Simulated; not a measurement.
# Br4Cs2Sm2, PBE: a self-consistent calculation at fixed positions

Program: an electronic-structure code (development build), plane waves with its own PAW datasets. The cell is a known structure type with other elements put in, then strained and with its atoms displaced. It was generated, and needn't be a real material.

## Input

Lengths are in Å, energies in eV and positions fractional. Keys for the starting density, mixing and convergence are left out.

```yaml
crystal:
  lattice:
    - [2.117482, 3.570252, 0.039151]
    - [-2.045191, 3.528515, 0.076839]
    - [-0.141821, 0.252002, 15.931173]
  atoms:
    - { symbol: Br, position: [0.32463, 0.348573, 0.427462] }
    - { symbol: Br, position: [0.669082, 0.655826, 0.921347] }
    - { symbol: Br, position: [0.341987, 0.332054, 0.075921] }
    - { symbol: Br, position: [0.678329, 0.679943, 0.572501] }
    - { symbol: Cs, position: [0.670498, 0.673473, 0.248711] }
    - { symbol: Cs, position: [0.331594, 0.334378, 0.747801] }
    - { symbol: Sm, position: [0.009658, 0.018884, 0.501734] }
    - { symbol: Sm, position: [0.972172, 0.010571, 0.000509] }
kpoints:
  mp_grid: { grid: [5, 5, 2], shift: [0.5, 0.0, 0.0] }
magnetization:
  spin_polarized: false
scf:
  occupations: { method: fermi_dirac }
  lower_state_search: "off"
hamiltonian:
  pseudopotentials: { kind: paw }
  xc: pbe
basis:
  ecutwfc: 420
```

## Result

- Free energy: -38961.4769 eV per cell, -4870.1846 eV per atom (its zero depends on the PAW datasets)
- Energy extrapolated to zero smearing: -38960.7637 eV per cell
- Valence electrons: 78
- k-points at the start of the run: 26
- Spin: not polarised

Electrons near each atom are the smooth valence density's integral over a sphere (radii in Å: Br 1.40, Cs 1.40, Sm 1.40). The spheres may overlap, only waves up to 11 Å⁻¹ are summed, and the values aren't ionic charges.

| Atom | Electrons |
|---|---|
| Br 1 | 6.37 |
| Br 2 | 6.34 |
| Br 3 | 6.36 |
| Br 4 | 6.39 |
| Cs 5 | 6.71 |
| Cs 6 | 6.71 |
| Sm 7 | 14.18 |
| Sm 8 | 14.13 |

Long-wave Fourier components of the smooth valence density, as its integral over the cell times exp(-iG·r), in electrons:

| h k l | d, Å | Re | Im |
|---|---|---|---|
| 0 0 1 | 15.923 | -0.23 | 0.22 |
| 0 0 2 | 7.961 | 28.4 | -0.62 |
| 0 0 3 | 5.308 | -0.83 | 0.33 |
| 0 0 4 | 3.981 | 26.0 | -0.32 |
| 1 0 0 | 3.622 | 9.16 | 1.37 |
| 0 1 0 | 3.558 | 8.71 | -1.61 |
| 1 1 0 | 3.547 | 8.41 | -0.19 |
| 1 0 1 | 3.533 | 0.42 | 2.67 |
| 1 0 -1 | 3.532 | -1.57 | 2.40 |
| 0 1 1 | 3.496 | 1.07 | 0.16 |
| 1 1 1 | 3.487 | -0.08 | 2.47 |
| 0 1 -1 | 3.449 | -1.12 | 0.12 |
| 1 1 -1 | 3.439 | 1.52 | 2.45 |
| 1 0 2 | 3.298 | 18.6 | 0.97 |

This state isn't known to be the ground state.
